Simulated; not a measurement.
# LiAl2O6Br, r2SCAN: a self-consistent calculation at fixed positions

Program: an electronic-structure code (development build), plane waves with its own PAW datasets. The cell is a known structure type with other elements put in, then strained and with its atoms displaced. It was generated, and needn't be a real material.

## Input

Lengths are in Å, energies in eV and positions fractional. Keys for the starting density, mixing and convergence are left out.

```yaml
crystal:
  lattice:
    - [5.000655, 0.075296, -0.021876]
    - [-2.43512, 4.500161, -0.047842]
    - [-0.030698, -0.095244, 7.281354]
  atoms:
    - { symbol: Li, position: [0.013882, 0.03292, 0.988392] }
    - { symbol: Al, position: [0.338646, 0.696611, 0.022943] }
    - { symbol: Al, position: [0.68772, 0.35644, 0.006597] }
    - { symbol: O, position: [0.988217, 0.63659, 0.132966] }
    - { symbol: O, position: [0.377463, 0.354102, 0.157743] }
    - { symbol: O, position: [0.673592, 0.029687, 0.13958] }
    - { symbol: O, position: [0.348254, 0.012407, 0.85348] }
    - { symbol: O, position: [0.628342, 0.669358, 0.848195] }
    - { symbol: O, position: [0.033778, 0.371222, 0.890058] }
    - { symbol: Br, position: [0.983601, 0.033743, 0.501402] }
kpoints:
  mp_grid: { grid: [4, 4, 3], shift: [0.5, 0.0, 0.5] }
magnetization:
  spin_polarized: false
scf:
  occupations: { method: fermi_dirac }
  lower_state_search: "off"
hamiltonian:
  pseudopotentials: { kind: paw }
  xc: r2scan
basis:
  ecutwfc: 500
```

## Result

- Free energy: -7483.7272 eV per cell, -748.3727 eV per atom (its zero depends on the PAW datasets)
- Energy extrapolated to zero smearing: -7483.4739 eV per cell
- Valence electrons: 52
- k-points at the start of the run: 24
- Spin: not polarised

Electrons near each atom are the smooth valence density's integral over a sphere (radii in Å: Li 1.40, Al 1.40, O 0.95, Br 1.40). The spheres may overlap, only waves up to 11 Å⁻¹ are summed, and the values aren't ionic charges.

| Atom | Electrons |
|---|---|
| Li 1 | 3.73 |
| Al 2 | 3.34 |
| Al 3 | 3.62 |
| O 4 | 5.66 |
| O 5 | 5.49 |
| O 6 | 5.55 |
| O 7 | 5.46 |
| O 8 | 5.44 |
| O 9 | 5.58 |
| Br 10 | 5.57 |

Long-wave Fourier components of the smooth valence density, as its integral over the cell times exp(-iG·r), in electrons:

| h k l | d, Å | Re | Im |
|---|---|---|---|
| 0 0 1 | 7.279 | 22.8 | -0.72 |
| 0 1 0 | 4.535 | 3.00 | -2.02 |
| 1 0 0 | 4.433 | 3.12 | 0.16 |
| 1 -1 0 | 4.325 | 3.46 | 1.94 |
| 0 1 -1 | 3.895 | -2.36 | -1.46 |
| 1 0 -1 | 3.820 | -4.29 | 0.18 |
| 0 1 1 | 3.805 | -6.37 | 1.01 |
| 1 0 1 | 3.753 | -0.78 | -1.19 |
| 1 -1 1 | 3.727 | -5.39 | 0.80 |
| 1 -1 -1 | 3.709 | -3.56 | -1.11 |
| 0 0 2 | 3.640 | 1.97 | -0.18 |
| 0 1 -2 | 2.875 | 4.21 | -1.99 |
| 1 0 -2 | 2.841 | 4.84 | 0.60 |
| 0 1 2 | 2.803 | 2.63 | -0.81 |

This state isn't known to be the ground state.
